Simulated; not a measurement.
# Pb2Pd2O4, PBE with spin-orbit coupling: a self-consistent calculation at fixed positions

Program: an electronic-structure code (development build), plane waves with its own PAW datasets. The cell matches entry 2002191 of the Crystallography Open Database, at 1.043 times its volume per atom.

## Input

Lengths are in Å, energies in eV and positions fractional. Keys for the starting density, mixing and convergence are left out.

```yaml
crystal:
  lattice:
    - [0.0, 0.0, 4.725533]
    - [4.796517, -2.769913, 2.362766]
    - [4.796517, 2.769913, -2.362766]
  atoms:
    - { symbol: Pb, position: [0.0247, 0.75, 0.25] }
    - { symbol: Pb, position: [0.9753, 0.25, 0.75] }
    - { symbol: Pd, position: [0.5, 0.0, 0.5], spin: 1, spin_axis: [0.79653, 0.45998, -0.39237] }
    - { symbol: Pd, position: [0.5, 0.5, 0.0], spin: 1, spin_axis: [0.79653, 0.45998, -0.39237] }
    - { symbol: O, position: [0.0, 0.354, 0.354] }
    - { symbol: O, position: [0.5, 0.146, 0.146] }
    - { symbol: O, position: [0.0, 0.646, 0.646] }
    - { symbol: O, position: [0.5, 0.854, 0.854] }
kpoints:
  mp_grid: { grid: [5, 4, 4], shift: [0.5, 0.5, 0.5] }
magnetization:
  noncollinear: true
  spin_orbit: true
scf:
  occupations: { method: fermi_dirac }
hamiltonian:
  pseudopotentials: { kind: paw_fr }
  xc: pbe
basis:
  ecutwfc: 420
```

## Result

- Free energy: -40105.7943 eV per cell, -5013.2243 eV per atom (its zero depends on the PAW datasets)
- Energy extrapolated to zero smearing: -40105.7817 eV per cell
- Valence electrons: 88
- k-points at the start of the run: 40
- Spin: spinor wavefunctions, with every site's spin moment under 0.01 μB

Electrons near each atom are the smooth valence density's integral over a sphere (radii in Å: Pb 1.40, Pd 1.40, O 0.95). The spheres may overlap, only waves up to 11 Å⁻¹ are summed, and the values aren't ionic charges.

| Atom | Electrons |
|---|---|
| Pb 1 | 11.97 |
| Pb 2 | 11.97 |
| Pd 3 | 17.37 |
| Pd 4 | 17.37 |
| O 5 | 5.60 |
| O 6 | 5.60 |
| O 7 | 5.60 |
| O 8 | 5.60 |

Long-wave Fourier components of the smooth valence density, as the integral over the cell of the density times exp(-iG·r), in electrons:

| h k l | d, Å | Re | Im |
|---|---|---|---|
| 0 1 1 | 4.796 | -14.4 | 0.00 |
| 1 0 -1 | 4.239 | -9.43 | 0.00 |
| 1 1 0 | 4.239 | -9.43 | 0.00 |
| 1 0 0 | 3.595 | -8.79 | 0.00 |
| 1 1 -1 | 3.595 | 8.79 | 0.00 |
| 1 1 1 | 2.877 | 36.5 | 0.00 |
| 1 -1 -1 | 2.877 | 36.5 | 0.00 |
| 1 0 -2 | 2.877 | -36.5 | 0.00 |
| 1 2 0 | 2.877 | -36.5 | 0.00 |
| 0 1 -1 | 2.770 | -18.7 | 0.00 |
| 1 2 1 | 2.648 | 16.9 | 0.00 |
| 1 -1 -2 | 2.648 | 16.9 | 0.00 |
| 0 0 2 | 2.399 | 3.57 | 0.00 |
| 0 2 0 | 2.399 | 3.57 | 0.00 |

This state isn't known to be the ground state.
